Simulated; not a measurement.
# CuFe12, r2SCAN: a self-consistent calculation at fixed positions

Program: an electronic-structure code (development build), plane waves with its own PAW datasets. The cell is a known structure type with other elements put in, at an estimated volume. It was generated, and needn't be a real material.

## Input

Lengths are in Å, energies in eV and positions fractional. Keys for the starting density, mixing and convergence are left out.

```yaml
crystal:
  lattice:
    - [0.0, 0.0, 4.478065]
    - [4.037938, -4.037938, 2.239033]
    - [4.037938, 4.037938, -2.239033]
  atoms:
    - { symbol: Cu, position: [0.0, 0.0, 0.0] }
    - { symbol: Fe, position: [0.0, 0.36, 0.36] }
    - { symbol: Fe, position: [0.36, 0.64, 0.36] }
    - { symbol: Fe, position: [0.0, 0.64, 0.64] }
    - { symbol: Fe, position: [0.64, 0.36, 0.64] }
    - { symbol: Fe, position: [0.5, 0.78, 0.78] }
    - { symbol: Fe, position: [0.28, 0.22, 0.78] }
    - { symbol: Fe, position: [0.5, 0.22, 0.22] }
    - { symbol: Fe, position: [0.72, 0.78, 0.22] }
    - { symbol: Fe, position: [0.5, 0.0, 0.5] }
    - { symbol: Fe, position: [0.5, 0.5, 0.0] }
    - { symbol: Fe, position: [0.0, 0.0, 0.5] }
    - { symbol: Fe, position: [0.0, 0.5, 0.0] }
kpoints:
  mp_grid: { grid: [5, 3, 3], shift: [0.0, 0.0, 0.0] }
magnetization:
  spin_polarized: false
scf:
  occupations: { method: fermi_dirac, width: 0.044 }
  lower_state_search: "off"
hamiltonian:
  pseudopotentials: { kind: paw }
  xc: r2scan
basis:
  ecutwfc: 500
```

## Result

- Free energy: -60449.0887 eV per cell, -4649.9299 eV per atom (its zero depends on the PAW datasets)
- Energy extrapolated to zero smearing: -60448.9899 eV per cell
- Valence electrons: 211
- k-points at the start of the run: 16
- Spin: not polarised

Electrons near each atom are the smooth valence density's integral over a sphere (radii in Å: Cu 1.40, Fe 1.40). The spheres may overlap, only waves up to 11 Å⁻¹ are summed, and the values aren't ionic charges.

| Atom | Electrons |
|---|---|
| Cu 1 | 18.30 |
| Fe 2 | 16.11 |
| Fe 3 | 16.11 |
| Fe 4 | 16.11 |
| Fe 5 | 16.11 |
| Fe 6 | 16.24 |
| Fe 7 | 16.24 |
| Fe 8 | 16.24 |
| Fe 9 | 16.24 |
| Fe 10 | 16.57 |
| Fe 11 | 16.57 |
| Fe 12 | 16.57 |
| Fe 13 | 16.57 |

Long-wave Fourier components of the smooth valence density, as its integral over the cell times exp(-iG·r), in electrons:

| h k l | d, Å | Re | Im |
|---|---|---|---|
| 0 0 1 | 5.710 | -8.48 | 0.00 |
| 0 1 0 | 5.710 | -8.48 | 0.00 |
| 0 1 1 | 4.038 | -13.1 | 0.00 |
| 0 1 -1 | 4.038 | -13.1 | 0.00 |
| 1 0 0 | 3.916 | -5.32 | 0.00 |
| 1 0 -1 | 3.916 | -5.33 | 0.00 |
| 1 1 0 | 3.916 | -5.33 | 0.00 |
| 1 1 -1 | 3.916 | -5.33 | 0.00 |
| 0 0 2 | 2.855 | 9.10 | 0.00 |
| 0 2 0 | 2.855 | 9.10 | 0.00 |
| 1 0 -2 | 2.811 | 12.4 | 0.00 |
| 1 1 -2 | 2.811 | 12.4 | 0.00 |
| 1 2 0 | 2.811 | 12.4 | 0.00 |
| 1 2 -1 | 2.811 | 12.4 | 0.00 |

This state isn't known to be the ground state.
